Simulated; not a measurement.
# Mn2Si2Np, a composed functional +U: a self-consistent calculation at fixed positions

Program: an electronic-structure code (development build), plane waves with its own PAW datasets. The cell matches entry 1538024 of the Crystallography Open Database, at 1.045 times its volume per atom.

## Input

Lengths are in Å, energies in eV and positions fractional. Keys for the starting density, mixing and convergence are left out.

```yaml
crystal:
  lattice:
    - [-1.9761199, 1.9761199, 4.83908384]
    - [1.9761199, -1.9761199, 4.83908384]
    - [1.9761199, 1.9761199, -4.83908384]
  atoms:
    - { symbol: Mn, position: [0.75, 0.25, 0.5] }
    - { symbol: Mn, position: [0.25, 0.75, 0.5] }
    - { symbol: Si, position: [0.375, 0.375, 0.0] }
    - { symbol: Si, position: [0.625, 0.625, 0.0] }
    - { symbol: Np, position: [0.0, 0.0, 0.0] }
kpoints:
  mp_grid: { grid: [5, 5, 6], shift: [0.5, 0.5, 0.5] }
magnetization:
  spin_polarized: false
scf:
  occupations: { method: gaussian, width: 0.1152 }
hamiltonian:
  pseudopotentials: { kind: paw }
  xc: { exchange: pbe, correlation: pbe }
  hubbard:
    projectors: all-electron-ortho-atomic
    sites: [{ species: Np, l: f, u_eff: 3.6 }]
basis:
  ecutwfc: 420
```

## Result

- Free energy: -23631.9297 eV per cell, -4726.3859 eV per atom (its zero depends on the PAW datasets)
- Energy extrapolated to zero smearing: -23631.9046 eV per cell
- Valence electrons: 53
- k-points at the start of the run: 75 (the crystal's symmetry wasn't imposed)
- Spin: not polarised

Electrons near each atom are the smooth valence density's integral over a sphere (radii in Å: Mn 1.40, Si 1.40, Np 1.40). The spheres may overlap, only waves up to 11 Å⁻¹ are summed, and the values aren't ionic charges.

| Atom | Electrons |
|---|---|
| Mn 1 | 15.04 |
| Mn 2 | 15.04 |
| Si 3 | 4.01 |
| Si 4 | 4.01 |
| Np 5 | 12.06 |

Eigenvalues of the Hubbard occupation matrices (for one spin):

- Np 5 5f: 0.03 0.04 0.04 0.04 0.04 0.87 0.91

Long-wave Fourier components of the smooth valence density, as the integral over the cell of the density times exp(-iG·r), in electrons:

| h k l | d, Å | Re | Im |
|---|---|---|---|
| 1 1 -1 | 4.839 | -15.3 | 0.00 |
| 0 1 0 | 3.659 | 5.86 | 0.00 |
| 0 1 -1 | 3.659 | 5.85 | 0.00 |
| 1 0 0 | 3.659 | 5.85 | 0.00 |
| 1 0 -1 | 3.659 | 5.86 | 0.00 |
| 0 0 1 | 2.795 | -12.4 | 0.00 |
| 1 -1 0 | 2.795 | -12.4 | 0.00 |
| 1 2 -2 | 2.499 | 5.54 | 0.00 |
| 1 2 -1 | 2.499 | 5.63 | 0.00 |
| 2 1 -2 | 2.499 | 5.63 | 0.00 |
| 2 1 -1 | 2.499 | 5.55 | 0.00 |
| 0 2 -1 | 2.420 | 22.2 | 0.00 |
| 1 1 0 | 2.420 | 22.2 | 0.00 |
| 1 1 -2 | 2.420 | 22.2 | 0.00 |

This state isn't known to be the ground state. Spin polarisation was switched off, and a magnetic state may lie much lower.
